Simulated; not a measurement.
# NPu, r2SCAN0: a self-consistent calculation at fixed positions

Program: an electronic-structure code (development build), plane waves with its own PAW datasets. The cell matches entry 1537834 of the Crystallography Open Database, at 1.042 times its volume per atom.

## Input

Lengths are in Å, energies in eV and positions fractional. Keys for the starting density, mixing and convergence are left out.

```yaml
crystal:
  lattice:
    - [0.0, 2.492628, 2.492628]
    - [2.492628, 0.0, 2.492628]
    - [2.492628, 2.492628, 0.0]
  atoms:
    - { symbol: "N", position: [0.5, 0.5, 0.5] }
    - { symbol: Pu, position: [0.0, 0.0, 0.0] }
kpoints:
  mp_grid: { grid: [4, 4, 4], shift: [0, 0, 0] }
magnetization:
  spin_polarized: false
scf:
  occupations: { method: fermi_dirac }
hamiltonian:
  pseudopotentials: { kind: paw }
  xc: r2scan0
basis:
  ecutwfc: 500
```

## Result

The hybrid ran on the mesh above. Its free energy and density were then corrected to a 6×6×6 mesh, by adding the change that an r2SCAN run showed between the two meshes.

- Free energy: -15455.8259 eV per cell, -7727.9129 eV per atom (its zero depends on the PAW datasets)
- Valence electrons: 21
- Spin: not polarised

Electrons near each atom are the smooth valence density's integral over a sphere (radii in Å: N 1.02, Pu 1.40). The spheres may overlap, only waves up to 11 Å⁻¹ are summed, and the values aren't ionic charges.

| Atom | Electrons |
|---|---|
| N 1 | 4.88 |
| Pu 2 | 13.22 |

Long-wave Fourier components of the smooth valence density, as the integral over the cell of the density times exp(-iG·r), in electrons:

| h k l | d, Å | Re | Im |
|---|---|---|---|
| 0 0 1 | 2.878 | 3.59 | 0.00 |
| 0 1 0 | 2.878 | 3.56 | 0.00 |
| 1 0 0 | 2.878 | 3.61 | 0.00 |
| 1 1 1 | 2.878 | 3.52 | 0.00 |
| 0 1 1 | 2.493 | 8.41 | 0.00 |
| 1 0 1 | 2.493 | 8.42 | 0.00 |
| 1 1 0 | 2.493 | 8.41 | 0.00 |
| 0 1 -1 | 1.763 | 3.86 | 0.00 |
| 1 0 -1 | 1.763 | 3.83 | 0.00 |
| 1 1 2 | 1.763 | 3.79 | 0.00 |
| 1 2 1 | 1.763 | 3.73 | 0.00 |
| 1 -1 0 | 1.763 | 3.82 | 0.00 |
| 2 1 1 | 1.763 | 3.91 | 0.00 |
| 0 1 2 | 1.503 | 0.23 | 0.00 |

A later search on this cell and these settings reached a lower state, so the state above isn't the ground state.
